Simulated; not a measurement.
# In2V2O8, a composed functional: a self-consistent calculation at fixed positions

Program: an electronic-structure code (development build), plane waves with its own PAW datasets. The cell is disordered. It was generated, and needn't be a real material.

## Input

Lengths are in Å, energies in eV and positions fractional. Keys for the starting density, mixing and convergence are left out.

```yaml
crystal:
  lattice:
    - [5.791915, 0.852446, 0.91641]
    - [-0.509881, 5.180138, 0.370296]
    - [0.709671, 0.208739, 5.006327]
  atoms:
    - { symbol: In, position: [0.959379, 0.679579, 0.193696] }
    - { symbol: In, position: [0.16058, 0.180579, 0.307572] }
    - { symbol: V, position: [0.875732, 0.186106, 0.914607] }
    - { symbol: V, position: [0.397224, 0.025102, 0.740771] }
    - { symbol: O, position: [0.368179, 0.684827, 0.114611] }
    - { symbol: O, position: [0.237462, 0.75664, 0.475279] }
    - { symbol: O, position: [0.712741, 0.304763, 0.3916] }
    - { symbol: O, position: [0.973167, 0.628402, 0.729014] }
    - { symbol: O, position: [0.814494, 0.900914, 0.593744] }
    - { symbol: O, position: [0.332176, 0.487086, 0.788747] }
    - { symbol: O, position: [0.421934, 0.459981, 0.40459] }
    - { symbol: O, position: [0.676697, 0.605625, 0.971498] }
kpoints:
  mp_grid: { grid: [3, 4, 4], shift: [0.5, 0.0, 0.0] }
magnetization:
  spin_polarized: false
scf:
  occupations: { method: fermi_dirac }
  lower_state_search: "off"
hamiltonian:
  pseudopotentials: { kind: paw }
  xc: { exchange: rpw86, correlation: pbe }
basis:
  ecutwfc: 420
```

## Result

- Free energy: -21719.2282 eV per cell, -1809.9357 eV per atom (its zero depends on the PAW datasets)
- Energy extrapolated to zero smearing: -21719.0202 eV per cell
- Valence electrons: 100
- k-points at the start of the run: 26
- Spin: not polarised

Electrons near each atom are the smooth valence density's integral over a sphere (radii in Å: In 1.40, V 1.40, O 0.95). The spheres may overlap, only waves up to 11 Å⁻¹ are summed, and the values aren't ionic charges.

| Atom | Electrons |
|---|---|
| In 1 | 11.39 |
| In 2 | 11.45 |
| V 3 | 11.62 |
| V 4 | 11.56 |
| O 5 | 5.42 |
| O 6 | 5.45 |
| O 7 | 5.40 |
| O 8 | 5.41 |
| O 9 | 5.44 |
| O 10 | 5.34 |
| O 11 | 5.35 |
| O 12 | 5.41 |

Long-wave Fourier components of the smooth valence density, as its integral over the cell times exp(-iG·r), in electrons:

| h k l | d, Å | Re | Im |
|---|---|---|---|
| 1 0 0 | 5.657 | 8.28 | -5.87 |
| 0 1 0 | 5.191 | -3.04 | 2.07 |
| 0 0 1 | 4.817 | 0.09 | 0.69 |
| 1 0 1 | 4.348 | 0.21 | 0.61 |
| 1 1 0 | 3.885 | 4.00 | -0.25 |
| 1 -1 0 | 3.767 | -0.22 | -2.92 |
| 0 1 1 | 3.689 | -3.53 | 10.8 |
| 1 1 1 | 3.510 | -2.31 | -14.7 |
| 0 1 -1 | 3.392 | -4.85 | -7.73 |
| 1 0 -1 | 3.231 | 7.23 | 15.4 |
| 1 -1 1 | 3.181 | -4.93 | -2.41 |
| 2 0 0 | 2.829 | -4.32 | 22.0 |
| 2 0 1 | 2.826 | -9.83 | 8.00 |
| 1 -1 -1 | 2.792 | 1.87 | 13.6 |

This state isn't known to be the ground state.
